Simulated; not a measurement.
# ThPd2Ge2, PBE: a self-consistent calculation at fixed positions

Program: an electronic-structure code (development build), plane waves with its own PAW datasets. The cell is strained, with displaced atoms. It was generated, and needn't be a real material.

## Input

Lengths are in Å, energies in eV and positions fractional. Keys for the starting density, mixing and convergence are left out.

```yaml
crystal:
  lattice:
    - [-0.002458, 4.294912, 0.008248]
    - [4.396371, -0.002458, 0.056603]
    - [2.130377, 2.136525, -5.12236]
  atoms:
    - { symbol: Th, position: [0.015633, 0.991567, 0.015247] }
    - { symbol: Pd, position: [0.743671, 0.254874, 0.493023] }
    - { symbol: Pd, position: [0.237946, 0.744235, 0.504323] }
    - { symbol: Ge, position: [0.373502, 0.443625, 0.223234] }
    - { symbol: Ge, position: [0.64464, 0.662529, 0.71095] }
kpoints:
  mp_grid: { grid: [5, 5, 4], shift: [0.0, 0.5, 0.0] }
magnetization:
  spin_polarized: false
scf:
  occupations: { method: fermi_dirac }
  lower_state_search: "off"
hamiltonian:
  pseudopotentials: { kind: paw }
  xc: pbe
basis:
  ecutwfc: 420
```

## Result

- Free energy: -35772.8681 eV per cell, -7154.5736 eV per atom (its zero depends on the PAW datasets)
- Energy extrapolated to zero smearing: -35772.8296 eV per cell
- Valence electrons: 76
- k-points at the start of the run: 51
- Spin: not polarised

Electrons near each atom are the smooth valence density's integral over a sphere (radii in Å: Th 1.40, Pd 1.40, Ge 1.40). The spheres may overlap, only waves up to 11 Å⁻¹ are summed, and the values aren't ionic charges.

| Atom | Electrons |
|---|---|
| Th 1 | 8.44 |
| Pd 2 | 17.52 |
| Pd 3 | 17.52 |
| Ge 4 | 13.20 |
| Ge 5 | 13.34 |

Long-wave Fourier components of the smooth valence density, as its integral over the cell times exp(-iG·r), in electrons:

| h k l | d, Å | Re | Im |
|---|---|---|---|
| 0 0 1 | 5.154 | -23.9 | -1.21 |
| 0 1 0 | 4.081 | -11.2 | 6.01 |
| 0 1 1 | 4.006 | -7.39 | 1.48 |
| 1 0 0 | 3.970 | -8.16 | 0.24 |
| 1 0 1 | 3.959 | -9.63 | -3.54 |
| 1 -1 0 | 3.074 | -1.32 | 3.38 |
| 1 1 1 | 3.070 | -0.65 | -5.79 |
| 0 1 -1 | 2.741 | 14.9 | -5.77 |
| 1 0 -1 | 2.688 | 15.3 | -3.72 |
| 1 0 2 | 2.678 | 13.7 | 3.57 |
| 0 1 2 | 2.674 | 18.4 | 0.81 |
| 1 1 0 | 2.662 | 24.3 | 0.96 |
| 1 -1 1 | 2.658 | 25.6 | 1.68 |
| 1 -1 -1 | 2.622 | 19.8 | 0.56 |

This state isn't known to be the ground state.
